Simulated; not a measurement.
# In2Pt2La, PBE: a self-consistent calculation at fixed positions

Program: an electronic-structure code (development build), plane waves with its own PAW datasets. The cell is disordered. It was generated, and needn't be a real material.

## Input

Lengths are in Å, energies in eV and positions fractional. Keys for the starting density, mixing and convergence are left out.

```yaml
crystal:
  lattice:
    - [5.649772, -0.621397, -0.054144]
    - [-0.526529, 5.155074, 0.482349]
    - [0.788597, 0.121824, 4.343594]
  atoms:
    - { symbol: In, position: [0.92469, 0.911047, 0.630587] }
    - { symbol: In, position: [0.081932, 0.441629, 0.656525] }
    - { symbol: Pt, position: [0.155037, 0.767838, 0.101837] }
    - { symbol: Pt, position: [0.456327, 0.884037, 0.540953] }
    - { symbol: La, position: [0.605377, 0.448501, 0.151471] }
kpoints:
  mp_grid: { grid: [4, 4, 4], shift: [0.5, 0.0, 0.5] }
magnetization:
  spin_polarized: false
scf:
  occupations: { method: fermi_dirac }
  lower_state_search: "off"
hamiltonian:
  pseudopotentials: { kind: paw }
  xc: pbe
basis:
  ecutwfc: 420
```

## Result

- Free energy: -42493.8882 eV per cell, -8498.7776 eV per atom (its zero depends on the PAW datasets)
- Energy extrapolated to zero smearing: -42493.8311 eV per cell
- Valence electrons: 73
- k-points at the start of the run: 32
- Spin: not polarised

Electrons near each atom are the smooth valence density's integral over a sphere (radii in Å: In 1.40, Pt 1.40, La 1.40). The spheres may overlap, only waves up to 11 Å⁻¹ are summed, and the values aren't ionic charges.

| Atom | Electrons |
|---|---|
| In 1 | 11.64 |
| In 2 | 11.67 |
| Pt 3 | 17.01 |
| Pt 4 | 16.95 |
| La 5 | 8.17 |

Long-wave Fourier components of the smooth valence density, as the integral over the cell of the density times exp(-iG·r), in electrons:

| h k l | d, Å | Re | Im |
|---|---|---|---|
| 1 0 0 | 5.455 | 6.70 | -12.5 |
| 0 1 0 | 5.038 | 5.04 | 24.3 |
| 0 0 1 | 4.313 | -10.6 | 5.14 |
| 1 -1 0 | 4.218 | -16.0 | -1.47 |
| 1 0 1 | 3.750 | 3.60 | 4.74 |
| 0 1 1 | 3.530 | -7.94 | 3.72 |
| 1 1 0 | 3.337 | 4.46 | 2.23 |
| 1 0 -1 | 3.106 | 7.30 | -10.2 |
| 0 1 -1 | 3.071 | -12.8 | -3.61 |
| 1 -1 1 | 3.063 | -11.1 | -13.1 |
| 1 -1 -1 | 2.970 | 14.0 | -17.0 |
| 1 1 1 | 2.957 | 15.4 | -6.36 |
| 2 0 0 | 2.728 | 13.3 | -7.59 |
| 2 -1 0 | 2.670 | 5.52 | 13.1 |

This state isn't known to be the ground state.
